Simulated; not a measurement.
# Pt3Zr3Tl3, a composed functional: a self-consistent calculation at fixed positions

Program: an electronic-structure code (development build), plane waves with its own PAW datasets. The cell is a known structure type with other elements put in, then strained and with its atoms displaced. It was generated, and needn't be a real material.

## Input

Lengths are in Å, energies in eV and positions fractional. Keys for the starting density, mixing and convergence are left out.

```yaml
crystal:
  lattice:
    - [7.671373, -0.037645, 0.061815]
    - [-3.868288, 6.402489, -0.024013]
    - [0.03388, 0.004363, 4.188885]
  atoms:
    - { symbol: Pt, position: [0.011781, 0.011793, 0.99351] }
    - { symbol: Zr, position: [0.417891, 0.996557, 0.023321] }
    - { symbol: Zr, position: [0.585463, 0.587763, 0.017441] }
    - { symbol: Zr, position: [7.8e-05, 0.413794, 0.987168] }
    - { symbol: Tl, position: [0.75943, 0.987253, 0.497293] }
    - { symbol: Tl, position: [0.23045, 0.240795, 0.492522] }
    - { symbol: Tl, position: [0.005978, 0.751882, 0.490962] }
    - { symbol: Pt, position: [0.670941, 0.331991, 0.488139] }
    - { symbol: Pt, position: [0.315208, 0.658348, 0.51959] }
kpoints:
  mp_grid: { grid: [3, 3, 4], shift: [0.5, 0.5, 0.0] }
magnetization:
  spin_polarized: false
scf:
  occupations: { method: cold, width: 0.0117 }
  lower_state_search: "off"
hamiltonian:
  pseudopotentials: { kind: paw }
  xc: { exchange: { rpw86: 0.35, rpbe: 0.65 }, correlation: lyp }
basis:
  ecutwfc: 420
```

## Result

- Free energy: -84642.3347 eV per cell, -9404.7039 eV per atom (its zero depends on the PAW datasets)
- Energy extrapolated to zero smearing: -84642.3347 eV per cell
- Valence electrons: 129
- k-points at the start of the run: 19
- Spin: not polarised

Electrons near each atom are the smooth valence density's integral over a sphere (radii in Å: Pt 1.40, Zr 1.40, Tl 1.40). The spheres may overlap, only waves up to 11 Å⁻¹ are summed, and the values aren't ionic charges.

| Atom | Electrons |
|---|---|
| Pt 1 | 17.11 |
| Zr 2 | 9.75 |
| Zr 3 | 9.74 |
| Zr 4 | 9.79 |
| Tl 5 | 11.45 |
| Tl 6 | 11.51 |
| Tl 7 | 11.47 |
| Pt 8 | 16.91 |
| Pt 9 | 16.96 |

Long-wave Fourier components of the smooth valence density, as its integral over the cell times exp(-iG·r), in electrons:

| h k l | d, Å | Re | Im |
|---|---|---|---|
| 1 -1 0 | 6.604 | 3.67 | 0.96 |
| 1 0 0 | 6.546 | 7.82 | -1.98 |
| 0 1 0 | 6.383 | 4.10 | -0.49 |
| 0 0 1 | 4.189 | -17.4 | -1.28 |
| 2 -1 0 | 3.835 | 22.9 | -1.00 |
| 1 -2 0 | 3.737 | 22.9 | 3.70 |
| 1 1 0 | 3.705 | 21.2 | 1.49 |
| 1 -1 1 | 3.558 | 8.71 | -0.39 |
| 1 0 1 | 3.552 | 10.7 | 1.83 |
| 1 -1 -1 | 3.517 | 14.9 | 0.79 |
| 0 1 1 | 3.506 | 10.4 | -1.80 |
| 1 0 -1 | 3.504 | 6.85 | -2.07 |
| 0 1 -1 | 3.498 | 12.9 | -0.05 |
| 2 -2 0 | 3.302 | 7.66 | 3.07 |

This state isn't known to be the ground state.
